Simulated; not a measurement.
# Ca2Cu2F8, a composed functional: a self-consistent calculation at fixed positions

Program: an electronic-structure code (development build), plane waves with its own PAW datasets. The cell is strained, with displaced atoms. It was generated, and needn't be a real material.

## Input

Lengths are in Å, energies in eV and positions fractional. Keys for the starting density, mixing and convergence are left out.

```yaml
crystal:
  lattice:
    - [0.020422, 5.328407, 0.091951]
    - [5.317745, 0.020422, -0.021491]
    - [2.689708, 2.586174, -5.079843]
  atoms:
    - { symbol: Ca, position: [0.248207, 0.256703, 0.510846] }
    - { symbol: Ca, position: [0.747113, 0.769309, 0.524189] }
    - { symbol: Cu, position: [0.490079, 0.947929, 0.007888] }
    - { symbol: Cu, position: [0.036097, 0.46166, 0.001973] }
    - { symbol: F, position: [0.81205, 0.315369, 0.749621] }
    - { symbol: F, position: [0.316164, 0.457799, 0.722441] }
    - { symbol: F, position: [0.454031, 0.943643, 0.733521] }
    - { symbol: F, position: [0.977258, 0.846987, 0.713113] }
    - { symbol: F, position: [0.701513, 0.524285, 0.255368] }
    - { symbol: F, position: [0.223419, 0.67071, 0.234778] }
    - { symbol: F, position: [0.079571, 0.175584, 0.25985] }
    - { symbol: F, position: [0.528236, 0.045698, 0.250167] }
kpoints:
  mp_grid: { grid: [4, 4, 4], shift: [0.5, 0.0, 0.5] }
magnetization:
  spin_polarized: false
scf:
  occupations: { method: fermi_dirac }
  lower_state_search: "off"
hamiltonian:
  pseudopotentials: { kind: paw }
  xc: { exchange: { slater: 0.57, rpbe: 0.43 }, correlation: vwn5 }
basis:
  ecutwfc: 420
```

## Result

- Free energy: -23258.0932 eV per cell, -1938.1744 eV per atom (its zero depends on the PAW datasets)
- Energy extrapolated to zero smearing: -23257.9697 eV per cell
- Valence electrons: 114
- k-points at the start of the run: 32
- Spin: not polarised

Electrons near each atom are the smooth valence density's integral over a sphere (radii in Å: Ca 1.40, Cu 1.40, F 0.96). The spheres may overlap, only waves up to 11 Å⁻¹ are summed, and the values aren't ionic charges.

| Atom | Electrons |
|---|---|
| Ca 1 | 8.77 |
| Ca 2 | 8.65 |
| Cu 3 | 19.57 |
| Cu 4 | 19.08 |
| F 5 | 6.71 |
| F 6 | 6.77 |
| F 7 | 6.78 |
| F 8 | 6.74 |
| F 9 | 6.69 |
| F 10 | 6.82 |
| F 11 | 6.78 |
| F 12 | 6.71 |

Long-wave Fourier components of the smooth valence density, as its integral over the cell times exp(-iG·r), in electrons:

| h k l | d, Å | Re | Im |
|---|---|---|---|
| 0 0 1 | 5.113 | 15.0 | 0.40 |
| 1 0 0 | 4.792 | -1.92 | -7.74 |
| 0 1 1 | 4.734 | -2.83 | 2.02 |
| 0 1 0 | 4.702 | 0.72 | 0.25 |
| 1 0 1 | 4.658 | -2.91 | -2.09 |
| 1 1 1 | 3.778 | -26.1 | -5.59 |
| 1 -1 0 | 3.748 | -24.1 | 12.2 |
| 1 -1 -1 | 3.067 | -39.1 | 7.66 |
| 1 1 0 | 3.066 | -36.6 | -6.97 |
| 1 1 2 | 3.012 | -36.5 | 0.65 |
| 1 -1 1 | 2.980 | -40.6 | 11.3 |
| 1 0 -1 | 2.917 | 0.95 | -5.56 |
| 0 1 2 | 2.880 | 4.13 | 0.88 |
| 0 1 -1 | 2.859 | -0.47 | 0.37 |

This state isn't known to be the ground state.
